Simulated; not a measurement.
# Co4Cr2Ga2, r2SCAN: a self-consistent calculation at fixed positions

Program: an electronic-structure code (development build), plane waves with its own PAW datasets. The cell is strained, with displaced atoms. It was generated, and needn't be a real material.

## Input

Lengths are in Å, energies in eV and positions fractional. Keys for the starting density, mixing and convergence are left out.

```yaml
crystal:
  lattice:
    - [-2.94915, -0.080678, 2.920545]
    - [2.898788, 0.086024, 2.870183]
    - [0.166703, 5.472607, 0.005346]
  atoms:
    - { symbol: Co, position: [0.005492, 0.505301, 0.252348] }
    - { symbol: Co, position: [0.529199, 0.013937, 0.747242] }
    - { symbol: Co, position: [0.973553, 0.442683, 0.752383] }
    - { symbol: Co, position: [0.510183, 0.992018, 0.246466] }
    - { symbol: Cr, position: [0.952909, 0.943, 0.004419] }
    - { symbol: Cr, position: [0.501522, 0.496177, 0.456852] }
    - { symbol: Ga, position: [0.050802, 0.99972, 0.523822] }
    - { symbol: Ga, position: [0.498367, 0.479632, 0.988555] }
kpoints:
  mp_grid: { grid: [4, 5, 4], shift: [0.0, 0.0, 0.0] }
magnetization:
  spin_polarized: false
scf:
  occupations: { method: methfessel_paxton, width: 0.078 }
  lower_state_search: "off"
hamiltonian:
  pseudopotentials: { kind: paw }
  xc: r2scan
basis:
  ecutwfc: 500
```

## Result

- Free energy: -34869.5827 eV per cell, -4358.6978 eV per atom (its zero depends on the PAW datasets)
- Energy extrapolated to zero smearing: -34869.5828 eV per cell
- Valence electrons: 122
- k-points at the start of the run: 42
- Spin: not polarised

Electrons near each atom are the smooth valence density's integral over a sphere (radii in Å: Co 1.39, Cr 1.40, Ga 1.40). The spheres may overlap, only waves up to 11 Å⁻¹ are summed, and the values aren't ionic charges.

| Atom | Electrons |
|---|---|
| Co 1 | 17.18 |
| Co 2 | 17.18 |
| Co 3 | 17.12 |
| Co 4 | 17.16 |
| Cr 5 | 13.87 |
| Cr 6 | 13.76 |
| Ga 7 | 12.66 |
| Ga 8 | 12.67 |

Long-wave Fourier components of the smooth valence density, as the integral over the cell of the density times exp(-iG·r), in electrons:

| h k l | d, Å | Re | Im |
|---|---|---|---|
| 0 0 1 | 5.466 | 0.62 | -1.06 |
| 1 0 0 | 4.148 | -0.97 | 5.40 |
| 0 1 0 | 4.076 | 0.23 | -2.84 |
| 1 0 -1 | 3.370 | 4.24 | 2.63 |
| 0 1 1 | 3.337 | 7.19 | 6.48 |
| 1 0 1 | 3.242 | -3.19 | 8.76 |
| 0 1 -1 | 3.202 | -7.01 | -1.52 |
| 1 -1 0 | 2.920 | -13.7 | 0.26 |
| 1 1 0 | 2.895 | -13.8 | 2.27 |
| 0 0 2 | 2.733 | -15.1 | 2.52 |
| 1 -1 -1 | 2.641 | 2.37 | 1.99 |
| 1 1 1 | 2.561 | 3.08 | 9.83 |
| 1 1 -1 | 2.555 | -5.23 | 7.20 |
| 1 -1 1 | 2.514 | -0.95 | 0.90 |

This state isn't known to be the ground state. Spin polarisation was switched off, and a magnetic state may lie much lower.
